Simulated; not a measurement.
# Pr3Pd3Pt3, PBE: a self-consistent calculation at fixed positions

Program: an electronic-structure code (development build), plane waves with its own PAW datasets. The cell is a known structure type with other elements put in, at an estimated volume. It was generated, and needn't be a real material.

## Input

Lengths are in Å, energies in eV and positions fractional. Keys for the starting density, mixing and convergence are left out.

```yaml
crystal:
  lattice:
    - [7.55554671, 0.0, 0.0]
    - [-3.77777285, 6.54329994, 0.0]
    - [0.0, 0.0, 4.14423239]
  atoms:
    - { symbol: Pr, position: [0.5862, 0.0, 0.0], spin: 2.0 }
    - { symbol: Pr, position: [0.4138, 0.4138, 0.0], spin: 2.0 }
    - { symbol: Pr, position: [0.0, 0.5862, 0.0], spin: 2.0 }
    - { symbol: Pd, position: [0.2391, 0.0, 0.5], spin: 1.0 }
    - { symbol: Pd, position: [0.7609, 0.7609, 0.5], spin: 1.0 }
    - { symbol: Pd, position: [0.0, 0.2391, 0.5], spin: 1.0 }
    - { symbol: Pt, position: [0.0, 0.0, 0.0], spin: 0.0 }
    - { symbol: Pt, position: [0.6667, 0.3333, 0.5], spin: 0.0 }
    - { symbol: Pt, position: [0.3333, 0.6667, 0.5], spin: 0.0 }
kpoints:
  mp_grid: { grid: [3, 3, 4], shift: [0.0, 0.0, 0.5] }
magnetization:
  spin_polarized: true
scf:
  occupations: { method: cold, width: 0.0662 }
hamiltonian:
  pseudopotentials: { kind: paw }
  xc: pbe
basis:
  ecutwfc: 420
```

## Result

- Free energy: -79298.2359 eV per cell, -8810.9151 eV per atom (its zero depends on the PAW datasets)
- Energy extrapolated to zero smearing: -79298.2377 eV per cell
- Valence electrons: 147
- k-points at the start of the run: 18 (the crystal's symmetry wasn't imposed)
- Spin: collinear
- Total spin moment of the cell: about 6.7 μB

Electrons near each atom are the smooth valence density's integral over a sphere (radii in Å: Pr 1.40, Pd 1.40, Pt 1.40). The spheres may overlap, only waves up to 11 Å⁻¹ are summed, and the values aren't ionic charges. The spin moments are the program's own, from other spheres that don't overlap.

| Atom | Electrons | Spin moment, μB |
|---|---|---|
| Pr 1 | 10.38 | 2.11 |
| Pr 2 | 10.38 | 2.11 |
| Pr 3 | 10.38 | 2.11 |
| Pd 4 | 17.17 | -0.03 |
| Pd 5 | 17.16 | -0.03 |
| Pd 6 | 17.17 | -0.03 |
| Pt 7 | 16.93 | -0.06 |
| Pt 8 | 16.94 | -0.06 |
| Pt 9 | 16.94 | -0.06 |

Long-wave Fourier components of the smooth valence density, as its integral over the cell times exp(-iG·r), in electrons:

| h k l | d, Å | Re | Im |
|---|---|---|---|
| 0 1 0 | 6.543 | 11.0 | 0.00 |
| 1 0 0 | 6.543 | 11.0 | 0.00 |
| 1 -1 0 | 6.543 | 11.0 | 0.00 |
| 0 0 1 | 4.144 | -32.4 | 0.00 |
| 1 1 0 | 3.778 | 18.2 | -11.1 |
| 1 -2 0 | 3.778 | 18.2 | -11.1 |
| 2 -1 0 | 3.778 | 18.2 | 11.1 |
| 0 1 1 | 3.501 | 5.14 | 0.00 |
| 0 1 -1 | 3.501 | 5.14 | 0.00 |
| 1 0 1 | 3.501 | 5.14 | 0.00 |
| 1 0 -1 | 3.501 | 5.14 | 0.00 |
| 1 -1 1 | 3.501 | 5.15 | 0.00 |
| 1 -1 -1 | 3.501 | 5.15 | 0.00 |
| 0 2 0 | 3.272 | -0.05 | 0.00 |

This state isn't known to be the ground state. An open f shell has many self-consistent states, and a run often ends in a higher one.
